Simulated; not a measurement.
# S4GeHgCu2, PBE: a self-consistent calculation at fixed positions

Program: an electronic-structure code (development build), plane waves with its own PAW datasets. The cell is strained, with displaced atoms. It was generated, and needn't be a real material.

## Input

Lengths are in Å, energies in eV and positions fractional. Keys for the starting density, mixing and convergence are left out.

```yaml
crystal:
  lattice:
    - [0.057511, 5.466911, 0.020443]
    - [5.640229, 0.057511, 0.078867]
    - [2.77311, 2.742574, -5.402485]
  atoms:
    - { symbol: S, position: [0.395313, 0.395538, 0.742601] }
    - { symbol: S, position: [0.603848, 0.142207, 0.264687] }
    - { symbol: S, position: [0.864083, 0.861583, 0.731548] }
    - { symbol: S, position: [0.134447, 0.607404, 0.27286] }
    - { symbol: Ge, position: [0.500787, 0.49924, 0.999923] }
    - { symbol: Hg, position: [0.995136, 0.005783, 0.006323] }
    - { symbol: Cu, position: [0.759699, 0.263098, 0.484096] }
    - { symbol: Cu, position: [0.251244, 0.758397, 0.502181] }
kpoints:
  mp_grid: { grid: [4, 4, 4], shift: [0.0, 0.0, 0.5] }
magnetization:
  spin_polarized: false
scf:
  occupations: { method: fermi_dirac }
  lower_state_search: "off"
hamiltonian:
  pseudopotentials: { kind: paw }
  xc: pbe
basis:
  ecutwfc: 420
```

## Result

- Free energy: -34969.2225 eV per cell, -4371.1528 eV per atom (its zero depends on the PAW datasets)
- Energy extrapolated to zero smearing: -34969.2169 eV per cell
- Valence electrons: 96
- k-points at the start of the run: 32
- Spin: not polarised

Electrons near each atom are the smooth valence density's integral over a sphere (radii in Å: S 1.32, Ge 1.40, Hg 1.40, Cu 1.40). The spheres may overlap, only waves up to 11 Å⁻¹ are summed, and the values aren't ionic charges.

| Atom | Electrons |
|---|---|
| S 1 | 5.38 |
| S 2 | 5.43 |
| S 3 | 5.36 |
| S 4 | 5.37 |
| Ge 5 | 13.01 |
| Hg 6 | 18.60 |
| Cu 7 | 18.60 |
| Cu 8 | 18.63 |

Long-wave Fourier components of the smooth valence density, as its integral over the cell times exp(-iG·r), in electrons:

| h k l | d, Å | Re | Im |
|---|---|---|---|
| 0 0 1 | 5.450 | -7.31 | -2.11 |
| 0 1 0 | 5.065 | 2.91 | -0.62 |
| 0 1 1 | 4.952 | 1.97 | -1.62 |
| 1 0 0 | 4.900 | 4.45 | 0.54 |
| 1 0 1 | 4.873 | 4.24 | -0.15 |
| 1 1 1 | 3.965 | -6.22 | 0.41 |
| 1 -1 0 | 3.885 | -6.34 | -0.49 |
| 1 1 0 | 3.245 | 53.2 | 8.55 |
| 1 -1 1 | 3.185 | 52.7 | 13.8 |
| 1 1 2 | 3.170 | 52.0 | -12.6 |
| 1 -1 -1 | 3.142 | 52.7 | -10.1 |
| 0 1 -1 | 3.094 | 6.13 | -0.44 |
| 1 0 -1 | 3.036 | 1.14 | 1.12 |
| 1 0 2 | 3.016 | 1.80 | -0.81 |

This state isn't known to be the ground state.
